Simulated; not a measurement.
# LaI2, a composed functional: a self-consistent calculation at fixed positions

Program: an electronic-structure code (development build), plane waves with its own PAW datasets. The cell is a known structure type with other elements put in, at an estimated volume, with no exact symmetry. It was generated, and needn't be a real material.

## Input

Lengths are in Å, energies in eV and positions fractional. Keys for the starting density, mixing and convergence are left out.

```yaml
crystal:
  lattice:
    - [0.01153269, 3.97566424, 0.11076659]
    - [3.69199956, 0.01153269, -0.03311975]
    - [1.91075194, 1.79632466, -6.81376627]
  atoms:
    - { symbol: La, position: [0.998018, 0.006053, 0.004037] }
    - { symbol: I, position: [0.382902, 0.360739, 0.265773] }
    - { symbol: I, position: [0.649041, 0.664819, 0.72257] }
kpoints:
  mp_grid: { grid: [5, 5, 3], shift: [0.5, 0.5, 0.5] }
magnetization:
  spin_polarized: false
scf:
  occupations: { method: methfessel_paxton, width: 0.1068 }
  lower_state_search: "off"
hamiltonian:
  pseudopotentials: { kind: paw }
  xc:
    exchange: { pbe: { weight: 1.0, kappa: 0.807, mu: 0.1865 } }
    correlation: pbe
basis:
  ecutwfc: 420
```

## Result

- Free energy: -21185.7374 eV per cell, -7061.9125 eV per atom (its zero depends on the PAW datasets)
- Energy extrapolated to zero smearing: -21185.7369 eV per cell
- Valence electrons: 45
- k-points at the start of the run: 38
- Spin: not polarised

Electrons near each atom are the smooth valence density's integral over a sphere (radii in Å: La 1.40, I 1.40). The spheres may overlap, only waves up to 11 Å⁻¹ are summed, and the values aren't ionic charges.

| Atom | Electrons |
|---|---|
| La 1 | 8.26 |
| I 2 | 15.17 |
| I 3 | 15.15 |

Long-wave Fourier components of the smooth valence density, as its integral over the cell times exp(-iG·r), in electrons:

| h k l | d, Å | Re | Im |
|---|---|---|---|
| 0 0 1 | 6.844 | 4.66 | -0.36 |
| 1 0 0 | 3.873 | -10.6 | 1.73 |
| 1 0 1 | 3.757 | -9.92 | 0.92 |
| 0 1 1 | 3.580 | -11.9 | 0.41 |
| 0 1 0 | 3.548 | -8.24 | 0.88 |
| 0 0 2 | 3.422 | -16.6 | -1.86 |
| 1 0 -1 | 3.083 | 21.2 | -2.17 |
| 1 0 2 | 2.914 | 20.5 | -0.60 |
| 0 1 2 | 2.895 | 18.9 | -0.44 |
| 0 1 -1 | 2.845 | 20.6 | -2.04 |
| 1 1 1 | 2.713 | 21.3 | -2.79 |
| 1 -1 0 | 2.695 | 21.3 | -0.20 |
| 1 -1 -1 | 2.552 | 2.54 | 0.23 |
| 1 1 0 | 2.544 | -0.88 | 0.60 |

This state isn't known to be the ground state.
